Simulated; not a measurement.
# AgCd2Ru, r2SCAN: a self-consistent calculation at fixed positions

Program: an electronic-structure code (development build), plane waves with its own PAW datasets. The cell is a known structure type with other elements put in, then strained and with its atoms displaced. It was generated, and needn't be a real material.

## Input

Lengths are in Å, energies in eV and positions fractional. Keys for the starting density, mixing and convergence are left out.

```yaml
crystal:
  lattice:
    - [-0.040055, 3.28867, 3.26766]
    - [3.138543, 0.110885, 3.11672]
    - [3.339237, 3.338425, -0.08981]
  atoms:
    - { symbol: Ag, position: [0.954139, 0.920438, 0.076882] }
    - { symbol: Cd, position: [0.259953, 0.218064, 0.265508] }
    - { symbol: Cd, position: [0.697957, 0.805948, 0.724073] }
    - { symbol: Ru, position: [0.413273, 0.501967, 0.507943] }
kpoints:
  mp_grid: { grid: [5, 5, 5], shift: [0.0, 0.5, 0.0] }
magnetization:
  spin_polarized: false
scf:
  occupations: { method: cold, width: 0.098 }
  lower_state_search: "off"
hamiltonian:
  pseudopotentials: { kind: paw }
  xc: r2scan
basis:
  ecutwfc: 500
```

## Result

- Free energy: -30028.9245 eV per cell, -7507.2311 eV per atom (its zero depends on the PAW datasets)
- Energy extrapolated to zero smearing: -30028.9230 eV per cell
- Valence electrons: 75
- k-points at the start of the run: 63
- Spin: not polarised

Electrons near each atom are the smooth valence density's integral over a sphere (radii in Å: Ag 1.40, Cd 1.40, Ru 1.40). The spheres may overlap, only waves up to 11 Å⁻¹ are summed, and the values aren't ionic charges.

| Atom | Electrons |
|---|---|
| Ag 1 | 18.26 |
| Cd 2 | 19.07 |
| Cd 3 | 19.02 |
| Ru 4 | 15.19 |

Long-wave Fourier components of the smooth valence density, as its integral over the cell times exp(-iG·r), in electrons:

| h k l | d, Å | Re | Im |
|---|---|---|---|
| 0 0 1 | 3.883 | -2.78 | -6.40 |
| 1 0 0 | 3.806 | -1.88 | -2.71 |
| 1 1 1 | 3.742 | 5.08 | -0.91 |
| 0 1 0 | 3.576 | 9.32 | 6.31 |
| 1 0 1 | 3.255 | -4.24 | -2.02 |
| 0 1 1 | 3.249 | -4.27 | 0.78 |
| 1 1 0 | 3.230 | -9.83 | 13.1 |
| 1 0 -1 | 2.381 | 35.8 | 13.6 |
| 1 1 2 | 2.360 | 38.4 | 3.96 |
| 2 1 1 | 2.318 | 32.6 | 16.5 |
| 0 1 -1 | 2.268 | 31.8 | 6.28 |
| 1 -1 0 | 2.244 | 33.6 | 5.50 |
| 1 2 1 | 2.210 | 32.7 | 10.2 |
| 0 1 2 | 2.025 | 1.38 | -3.17 |

This state isn't known to be the ground state.
